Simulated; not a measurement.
# K2Sn2Lu2, r2SCAN: a self-consistent calculation at fixed positions

Program: an electronic-structure code (development build), plane waves with its own PAW datasets. The cell is a known structure type with other elements put in, at an estimated volume. It was generated, and needn't be a real material.

## Input

Lengths are in Å, energies in eV and positions fractional. Keys for the starting density, mixing and convergence are left out.

```yaml
crystal:
  lattice:
    - [2.172358, 3.762634, 0.0]
    - [-2.172358, 3.762634, 0.0]
    - [0.0, 0.0, 13.125037]
  atoms:
    - { symbol: K, position: [0.3333, 0.3334, 0.7018] }
    - { symbol: K, position: [0.6666, 0.6667, 0.2018] }
    - { symbol: Sn, position: [0.0, 0.0, 0.0] }
    - { symbol: Sn, position: [0.0, 0.0, 0.5] }
    - { symbol: Lu, position: [0.3333, 0.3334, 0.3923] }
    - { symbol: Lu, position: [0.6666, 0.6667, 0.8923] }
kpoints:
  mp_grid: { grid: [5, 5, 2], shift: [0.0, 0.0, 0.5] }
magnetization:
  spin_polarized: false
scf:
  occupations: { method: methfessel_paxton, width: 0.0393 }
  lower_state_search: "off"
hamiltonian:
  pseudopotentials: { kind: paw }
  xc: r2scan
basis:
  ecutwfc: 500
```

## Result

- Free energy: -44647.6062 eV per cell, -7441.2677 eV per atom (its zero depends on the PAW datasets)
- Energy extrapolated to zero smearing: -44647.6060 eV per cell
- Valence electrons: 96
- k-points at the start of the run: 15
- Spin: not polarised

Electrons near each atom are the smooth valence density's integral over a sphere (radii in Å: K 1.40, Sn 1.40, Lu 1.40). The spheres may overlap, only waves up to 11 Å⁻¹ are summed, and the values aren't ionic charges.

| Atom | Electrons |
|---|---|
| K 1 | 7.85 |
| K 2 | 7.85 |
| Sn 3 | 12.40 |
| Sn 4 | 12.40 |
| Lu 5 | 22.88 |
| Lu 6 | 22.88 |

Long-wave Fourier components of the smooth valence density, as its integral over the cell times exp(-iG·r), in electrons:

| h k l | d, Å | Re | Im |
|---|---|---|---|
| 0 0 2 | 6.562 | 22.3 | 35.5 |
| 0 1 0 | 3.763 | -5.49 | 0.01 |
| 1 0 0 | 3.763 | -5.49 | -0.01 |
| 1 1 0 | 3.763 | -5.48 | 0.00 |
| 0 1 1 | 3.617 | -10.8 | 28.4 |
| 0 1 -1 | 3.617 | 10.8 | 28.4 |
| 1 0 1 | 3.617 | -10.8 | 28.4 |
| 1 0 -1 | 3.617 | 10.8 | 28.4 |
| 1 1 1 | 3.617 | 10.8 | -28.4 |
| 1 1 -1 | 3.617 | -10.8 | -28.4 |
| 0 0 4 | 3.281 | -11.3 | 25.5 |
| 0 1 2 | 3.264 | 17.9 | -14.3 |
| 0 1 -2 | 3.264 | 17.9 | 14.3 |
| 1 0 2 | 3.264 | 17.9 | -14.3 |

This state isn't known to be the ground state.
